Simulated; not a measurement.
# CuCrS2, r2SCAN +U: a self-consistent calculation at fixed positions

Program: an electronic-structure code (development build), plane waves with its own PAW datasets. The cell matches entry 9012112 of the Crystallography Open Database, at 0.988 times its volume per atom.

## Input

Lengths are in Å, energies in eV and positions fractional. Keys for the starting density, mixing and convergence are left out.

```yaml
crystal:
  lattice:
    - [1.72936527, 0.9984485, 6.18019016]
    - [-1.72936527, 0.9984485, 6.18019016]
    - [0.0, -1.996897, 6.18019016]
  atoms:
    - { symbol: Cu, position: [0.1475, 0.1475, 0.1475], spin: 1.0 }
    - { symbol: Cr, position: [0.0, 0.0, 0.0], spin: -3.0 }
    - { symbol: S, position: [0.2661, 0.2661, 0.2661], spin: 0.0 }
    - { symbol: S, position: [0.7417, 0.7417, 0.7417], spin: 0.0 }
kpoints:
  mp_grid: { grid: [6, 6, 6], shift: [0.5, 0.5, 0.5] }
magnetization:
  spin_polarized: true
scf:
  occupations: { method: fermi_dirac }
hamiltonian:
  pseudopotentials: { kind: paw }
  xc: r2scan
  hubbard:
    projectors: all-electron-ortho-atomic
    sites:
      - { species: Cr, l: d, u_eff: 1.75 }
      - { species: Cu, l: d, u_eff: 1.8 }
basis:
  ecutwfc: 500
```

## Result

- Free energy: -11827.3993 eV per cell, -2956.8498 eV per atom (its zero depends on the PAW datasets)
- Energy extrapolated to zero smearing: -11827.3989 eV per cell
- Valence electrons: 45
- k-points at the start of the run: 28
- Spin: collinear
- Total spin moment of the cell: about -3.0 μB

Electrons near each atom are the smooth valence density's integral over a sphere (radii in Å: Cu 1.40, Cr 1.40, S 1.32). The spheres may overlap, only waves up to 11 Å⁻¹ are summed, and the values aren't ionic charges. The spin moments are the program's own, from other spheres that don't overlap.

| Atom | Electrons | Spin moment, μB |
|---|---|---|
| Cu 1 | 18.66 | 0.02 |
| Cr 2 | 13.48 | -2.82 |
| S 3 | 5.59 | 0.10 |
| S 4 | 5.61 | 0.05 |

Long-wave Fourier components of the smooth valence density, as its integral over the cell times exp(-iG·r), in electrons:

| h k l | d, Å | Re | Im |
|---|---|---|---|
| 1 1 1 | 6.180 | -1.82 | -6.38 |
| 2 2 2 | 3.090 | 15.7 | 10.5 |
| 0 1 0 | 2.957 | 17.6 | -11.6 |
| 0 0 1 | 2.957 | 17.6 | -11.6 |
| 1 0 0 | 2.957 | 17.6 | -11.6 |
| 0 1 1 | 2.850 | 0.29 | -13.5 |
| 1 1 0 | 2.850 | 0.29 | -13.5 |
| 1 0 1 | 2.850 | 0.29 | -13.5 |
| 1 2 1 | 2.516 | 0.38 | 6.82 |
| 2 1 1 | 2.516 | 0.38 | 6.82 |
| 1 1 2 | 2.516 | 0.38 | 6.82 |
| 1 2 2 | 2.330 | 5.56 | 12.9 |
| 2 2 1 | 2.330 | 5.56 | 12.9 |
| 2 1 2 | 2.330 | 5.56 | 12.9 |

This state isn't known to be the ground state.
